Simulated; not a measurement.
# Nd2N2Cl2C, PBE: a self-consistent calculation at fixed positions

Program: an electronic-structure code (development build), plane waves with its own PAW datasets. The cell is a known structure type with other elements put in, then strained and with its atoms displaced. It was generated, and needn't be a real material.

## Input

Lengths are in Å, energies in eV and positions fractional. Keys for the starting density, mixing and convergence are left out.

```yaml
crystal:
  lattice:
    - [0.132756, 4.341527, 0.004627]
    - [4.566148, -2.019801, 0.056923]
    - [0.880234, 0.023732, -7.113037]
  atoms:
    - { symbol: Nd, position: [0.359114, 0.615135, 0.263233] }
    - { symbol: Nd, position: [0.666878, 0.369944, 0.724567] }
    - { symbol: "N", position: [0.10733, 0.23451, 0.568558] }
    - { symbol: "N", position: [0.866582, 0.771464, 0.452617] }
    - { symbol: Cl, position: [0.372612, 0.751749, 0.847491] }
    - { symbol: Cl, position: [0.625927, 0.255688, 0.153081] }
    - { symbol: C, position: [0.018907, 0.009402, 0.49541] }
kpoints:
  mp_grid: { grid: [5, 4, 3], shift: [0.5, 0.5, 0.0] }
magnetization:
  spin_polarized: false
scf:
  occupations: { method: fermi_dirac }
  lower_state_search: "off"
hamiltonian:
  pseudopotentials: { kind: paw }
  xc: pbe
basis:
  ecutwfc: 420
```

## Result

- Free energy: -17845.0429 eV per cell, -2549.2918 eV per atom (its zero depends on the PAW datasets)
- Energy extrapolated to zero smearing: -17844.3533 eV per cell
- Valence electrons: 56
- k-points at the start of the run: 30
- Spin: not polarised

Electrons near each atom are the smooth valence density's integral over a sphere (radii in Å: Nd 1.40, N 1.02, Cl 1.28, C 1.06). The spheres may overlap, only waves up to 11 Å⁻¹ are summed, and the values aren't ionic charges.

| Atom | Electrons |
|---|---|
| Nd 1 | 11.57 |
| Nd 2 | 11.56 |
| N 3 | 5.38 |
| N 4 | 5.42 |
| Cl 5 | 6.27 |
| Cl 6 | 6.29 |
| C 7 | 5.45 |

Long-wave Fourier components of the smooth valence density, as its integral over the cell times exp(-iG·r), in electrons:

| h k l | d, Å | Re | Im |
|---|---|---|---|
| 0 0 1 | 7.124 | -8.12 | 0.37 |
| 0 1 0 | 4.598 | -10.1 | -0.85 |
| 0 1 1 | 4.073 | 5.19 | 1.30 |
| 1 0 0 | 4.020 | -8.00 | 0.92 |
| 1 -1 0 | 3.829 | -0.37 | 0.67 |
| 0 1 -1 | 3.683 | -8.87 | -0.21 |
| 1 0 1 | 3.574 | -16.3 | 0.69 |
| 0 0 2 | 3.562 | -10.1 | -1.79 |
| 1 -1 -1 | 3.441 | -19.2 | 2.11 |
| 1 0 -1 | 3.432 | -4.12 | -2.37 |
| 1 -1 1 | 3.309 | -2.62 | -1.74 |
| 0 1 2 | 2.979 | -1.47 | 1.72 |
| 1 0 2 | 2.731 | 16.9 | -0.17 |
| 0 1 -2 | 2.677 | 22.0 | -0.09 |

This state isn't known to be the ground state.
